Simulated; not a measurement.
# Ti2C2, PBEsol +U: a self-consistent calculation at fixed positions

Program: an electronic-structure code (development build), plane waves with its own PAW datasets. The cell matches entry 9008747 of the Crystallography Open Database, at 0.991 times its volume per atom.

## Input

Lengths are in Å, energies in eV and positions fractional. Keys for the starting density, mixing and convergence are left out.

```yaml
crystal:
  lattice:
    - [2.15246573, 2.15246573, 4.30493146]
    - [4.30493146, 2.15246573, 2.15246573]
    - [2.15246573, 4.30493146, 2.15246573]
  atoms:
    - { symbol: Ti, position: [0.0, 0.0, 0.0] }
    - { symbol: Ti, position: [0.5, 0.5, 0.5] }
    - { symbol: C, position: [0.25, 0.25, 0.25] }
    - { symbol: C, position: [0.75, 0.75, 0.75] }
kpoints:
  mp_grid: { grid: [7, 7, 7], shift: [0.0, 0.0, 0.0] }
magnetization:
  spin_polarized: true
scf:
  occupations: { method: methfessel_paxton, width: 0.0197 }
hamiltonian:
  pseudopotentials: { kind: paw }
  xc: pbesol
  hubbard:
    projectors: all-electron-ortho-atomic
    sites: [{ species: Ti, l: d, u_eff: 1.33 }]
basis:
  ecutwfc: 420
```

## Result

- Free energy: -5442.2174 eV per cell, -1360.5544 eV per atom (its zero depends on the PAW datasets)
- Energy extrapolated to zero smearing: -5442.2174 eV per cell
- Valence electrons: 32
- k-points at the start of the run: 44
- Spin: collinear, with every site's spin moment under 0.01 μB

Electrons near each atom are the smooth valence density's integral over a sphere (radii in Å: Ti 1.40, C 1.06). The spheres may overlap, only waves up to 11 Å⁻¹ are summed, and the values aren't ionic charges.

| Atom | Electrons |
|---|---|
| Ti 1 | 11.59 |
| Ti 2 | 11.59 |
| C 3 | 3.95 |
| C 4 | 3.95 |

Long-wave Fourier components of the smooth valence density, as its integral over the cell times exp(-iG·r), in electrons:

| h k l | d, Å | Re | Im |
|---|---|---|---|
| 0 1 1 | 2.486 | 8.49 | 0.00 |
| 1 0 1 | 2.486 | 8.49 | 0.00 |
| 1 1 0 | 2.486 | 8.49 | 0.00 |
| 2 2 2 | 2.486 | 8.48 | 0.00 |
| 1 1 2 | 2.152 | 13.4 | 0.00 |
| 1 2 1 | 2.152 | 13.4 | 0.00 |
| 2 1 1 | 2.152 | 13.4 | 0.00 |
| 0 1 -1 | 1.522 | 7.03 | 0.00 |
| 1 0 -1 | 1.522 | 7.03 | 0.00 |
| 1 -1 0 | 1.522 | 7.03 | 0.00 |
| 2 3 3 | 1.522 | 7.04 | 0.00 |
| 3 2 3 | 1.522 | 7.04 | 0.00 |
| 3 3 2 | 1.522 | 7.04 | 0.00 |
| 1 2 3 | 1.298 | 3.82 | 0.00 |

This state isn't known to be the ground state.
